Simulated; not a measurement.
# C6Ba2SbHf, PBE: a self-consistent calculation at fixed positions

Program: an electronic-structure code (development build), plane waves with its own PAW datasets. The cell is a known structure type with other elements put in, at an estimated volume. It was generated, and needn't be a real material.

## Input

Lengths are in Å, energies in eV and positions fractional. Keys for the starting density, mixing and convergence are left out.

```yaml
crystal:
  lattice:
    - [5.87166, 0.0, 0.0]
    - [2.92002, 5.094101, 0.0]
    - [2.92002, 1.691931, 4.80492]
  atoms:
    - { symbol: C, position: [0.2319, 0.2984, 0.7271] }
    - { symbol: C, position: [0.7271, 0.2319, 0.2984] }
    - { symbol: C, position: [0.2984, 0.7271, 0.2319] }
    - { symbol: C, position: [0.7681, 0.7016, 0.2729] }
    - { symbol: C, position: [0.2729, 0.7681, 0.7016] }
    - { symbol: C, position: [0.7016, 0.2729, 0.7681] }
    - { symbol: Ba, position: [0.2566, 0.2566, 0.2566] }
    - { symbol: Ba, position: [0.7434, 0.7434, 0.7434] }
    - { symbol: Sb, position: [0.5, 0.5, 0.5] }
    - { symbol: Hf, position: [0.0, 0.0, 0.0] }
kpoints:
  mp_grid: { grid: [4, 4, 4], shift: [0.5, 0.5, 0.5] }
magnetization:
  spin_polarized: false
scf:
  occupations: { method: methfessel_paxton, width: 0.1297 }
  lower_state_search: "off"
hamiltonian:
  pseudopotentials: { kind: paw }
  xc: pbe
total_charge: 2
basis:
  ecutwfc: 420
```

## Result

- Free energy: -35616.7998 eV per cell, -3561.6800 eV per atom (its zero depends on the PAW datasets)
- Energy extrapolated to zero smearing: -35616.7964 eV per cell
- Valence electrons: 83
- k-points at the start of the run: 12
- Spin: not polarised

Electrons near each atom are the smooth valence density's integral over a sphere (radii in Å: C 1.06, Ba 1.40, Sb 1.40, Hf 1.40). The spheres may overlap, only waves up to 11 Å⁻¹ are summed, and the values aren't ionic charges.

| Atom | Electrons |
|---|---|
| C 1 | 3.56 |
| C 2 | 3.56 |
| C 3 | 3.56 |
| C 4 | 3.56 |
| C 5 | 3.56 |
| C 6 | 3.56 |
| Ba 7 | 7.42 |
| Ba 8 | 7.42 |
| Sb 9 | 14.60 |
| Hf 10 | 24.33 |

Long-wave Fourier components of the smooth valence density, as its integral over the cell times exp(-iG·r), in electrons:

| h k l | d, Å | Re | Im |
|---|---|---|---|
| 0 1 0 | 4.805 | 7.39 | 0.00 |
| 0 0 1 | 4.805 | 7.39 | 0.00 |
| 1 0 0 | 4.805 | 7.39 | 0.00 |
| 1 1 1 | 4.788 | 10.7 | 0.00 |
| 0 1 1 | 4.157 | 26.4 | 0.00 |
| 1 0 1 | 4.157 | 26.4 | 0.00 |
| 1 1 0 | 4.157 | 26.4 | 0.00 |
| 0 1 -1 | 2.944 | 28.0 | 0.00 |
| 1 0 -1 | 2.944 | 28.0 | 0.00 |
| 1 -1 0 | 2.944 | 28.0 | 0.00 |
| 1 1 2 | 2.936 | 28.1 | 0.00 |
| 1 2 1 | 2.936 | 28.1 | 0.00 |
| 2 1 1 | 2.936 | 28.1 | 0.00 |
| 1 -1 1 | 2.510 | 7.68 | 0.00 |

This state isn't known to be the ground state.
